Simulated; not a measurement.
# H2O4In2, ωPBEh: a self-consistent calculation at fixed positions

Program: an electronic-structure code (development build), plane waves with its own PAW datasets. The cell is strained, with displaced atoms. It was generated, and needn't be a real material. It carries a charge of -1 e.

## Input

Lengths are in Å, energies in eV and positions fractional. Keys for the starting density, mixing and convergence are left out.

```yaml
crystal:
  lattice:
    - [5.331866, 0.055633, -0.070998]
    - [0.048229, 4.489818, -0.048799]
    - [-0.044137, -0.034994, 3.324681]
  atoms:
    - { symbol: H, position: [0.498101, 0.192175, 0.975308] }
    - { symbol: H, position: [0.012808, 0.787672, 0.501662] }
    - { symbol: O, position: [0.644238, 0.991631, 0.998995] }
    - { symbol: O, position: [0.133702, 0.991351, 0.534608] }
    - { symbol: O, position: [0.3582, 0.463105, 0.990871] }
    - { symbol: O, position: [0.878443, 0.500727, 0.516097] }
    - { symbol: In, position: [0.989419, 0.248805, 0.993863] }
    - { symbol: In, position: [0.497043, 0.702337, 0.517771] }
kpoints:
  mp_grid: { grid: [2, 3, 4], shift: [0, 0, 0] }
magnetization:
  spin_polarized: false
scf:
  occupations: { method: fermi_dirac, width: 0.0759 }
hamiltonian:
  pseudopotentials: { kind: paw }
  xc: wpbeh
total_charge: -1
basis:
  ecutwfc: 420
```

## Result

The hybrid ran on the mesh above. Its free energy and density were then corrected to a 4×4×5 mesh, by adding the change that a PBE run showed between the two meshes.

- Free energy: -13488.0113 eV per cell, -1686.0014 eV per atom (its zero depends on the PAW datasets)
- Valence electrons: 53
- k-points at the start of the run: 14
- Spin: not polarised

Electrons near each atom are the smooth valence density's integral over a sphere (radii in Å: H 0.66, O 0.95, In 1.40). The spheres may overlap, only waves up to 11 Å⁻¹ are summed, and the values aren't ionic charges.

| Atom | Electrons |
|---|---|
| H 1 | 0.74 |
| H 2 | 0.78 |
| O 3 | 5.82 |
| O 4 | 5.87 |
| O 5 | 5.81 |
| O 6 | 5.82 |
| In 7 | 11.91 |
| In 8 | 11.76 |

Long-wave Fourier components of the smooth valence density, as the integral over the cell of the density times exp(-iG·r), in electrons:

| h k l | d, Å | Re | Im |
|---|---|---|---|
| 1 0 0 | 5.330 | 0.74 | 0.20 |
| 0 1 0 | 4.488 | -2.32 | -1.03 |
| 1 1 0 | 3.469 | 2.03 | -14.0 |
| 1 -1 0 | 3.398 | 2.27 | 15.0 |
| 0 0 1 | 3.323 | 0.12 | 3.13 |
| 1 0 -1 | 2.854 | 1.32 | 0.63 |
| 1 0 1 | 2.787 | 2.38 | 1.00 |
| 0 1 -1 | 2.698 | 2.74 | -15.3 |
| 2 0 0 | 2.665 | 12.2 | 1.16 |
| 0 1 1 | 2.644 | 1.86 | -14.9 |
| 1 1 -1 | 2.441 | -3.92 | 10.8 |
| 1 -1 -1 | 2.377 | -0.94 | 10.6 |
| 1 -1 1 | 2.375 | -1.05 | 11.7 |
| 1 1 1 | 2.361 | -1.00 | 11.6 |

This state isn't known to be the ground state.
